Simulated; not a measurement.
# NiO6Sr2, PBE: a self-consistent calculation at fixed positions

Program: an electronic-structure code (development build), plane waves with its own PAW datasets. The cell is a crystal's, with a point defect. It was generated, and needn't be a real material.

## Input

Lengths are in Å, energies in eV and positions fractional. Keys for the starting density, mixing and convergence are left out.

```yaml
crystal:
  lattice:
    - [-0.002086, 5.650428, 0.041333]
    - [5.563406, -0.002086, 0.038223]
    - [2.753371, 2.794662, -3.985932]
  atoms:
    - { symbol: Ni, position: [0.994566, 0.004407, 0.005884] }
    - { symbol: O, position: [0.221246, 0.283946, 0.009203] }
    - { symbol: O, position: [0.275836, 0.765522, 0.018728] }
    - { symbol: O, position: [0.767096, 0.716148, 0.005244] }
    - { symbol: O, position: [0.715804, 0.222, 0.002574] }
    - { symbol: O, position: [0.249776, 0.248376, 0.503037] }
    - { symbol: O, position: [0.738582, 0.733391, 0.527678] }
    - { symbol: Sr, position: [0.753968, 0.253944, 0.493882] }
    - { symbol: Sr, position: [0.251018, 0.757489, 0.485366] }
kpoints:
  mp_grid: { grid: [4, 4, 5], shift: [0.0, 0.0, 0.5] }
magnetization:
  spin_polarized: false
scf:
  occupations: { method: fermi_dirac }
  lower_state_search: "off"
hamiltonian:
  pseudopotentials: { kind: paw }
  xc: pbe
basis:
  ecutwfc: 420
```

## Result

- Free energy: -16326.6559 eV per cell, -1814.0729 eV per atom (its zero depends on the PAW datasets)
- Energy extrapolated to zero smearing: -16326.3956 eV per cell
- Valence electrons: 74
- k-points at the start of the run: 42
- Spin: not polarised

Electrons near each atom are the smooth valence density's integral over a sphere (radii in Å: Ni 1.38, O 0.95, Sr 1.40). The spheres may overlap, only waves up to 11 Å⁻¹ are summed, and the values aren't ionic charges.

| Atom | Electrons |
|---|---|
| Ni 1 | 17.77 |
| O 2 | 5.38 |
| O 3 | 5.37 |
| O 4 | 5.37 |
| O 5 | 5.39 |
| O 6 | 5.38 |
| O 7 | 5.36 |
| Sr 8 | 7.99 |
| Sr 9 | 7.99 |

Long-wave Fourier components of the smooth valence density, as its integral over the cell times exp(-iG·r), in electrons:

| h k l | d, Å | Re | Im |
|---|---|---|---|
| 1 0 0 | 4.657 | 14.8 | 0.51 |
| 0 1 0 | 4.606 | 14.3 | -0.41 |
| 1 0 1 | 4.593 | 13.4 | 0.05 |
| 0 1 1 | 4.548 | 14.9 | -0.93 |
| 0 0 1 | 4.025 | 12.9 | -1.53 |
| 1 -1 0 | 3.966 | 12.2 | 0.94 |
| 1 1 1 | 3.962 | 12.2 | -0.57 |
| 1 1 0 | 2.852 | 12.9 | -0.94 |
| 1 -1 -1 | 2.826 | 12.5 | 0.45 |
| 2 0 1 | 2.825 | 14.2 | 0.39 |
| 1 -1 1 | 2.824 | 12.8 | 2.65 |
| 1 1 2 | 2.796 | 12.3 | 0.56 |
| 0 2 1 | 2.781 | 14.1 | -0.84 |
| 1 0 -1 | 2.438 | 13.0 | 0.96 |

This state isn't known to be the ground state.
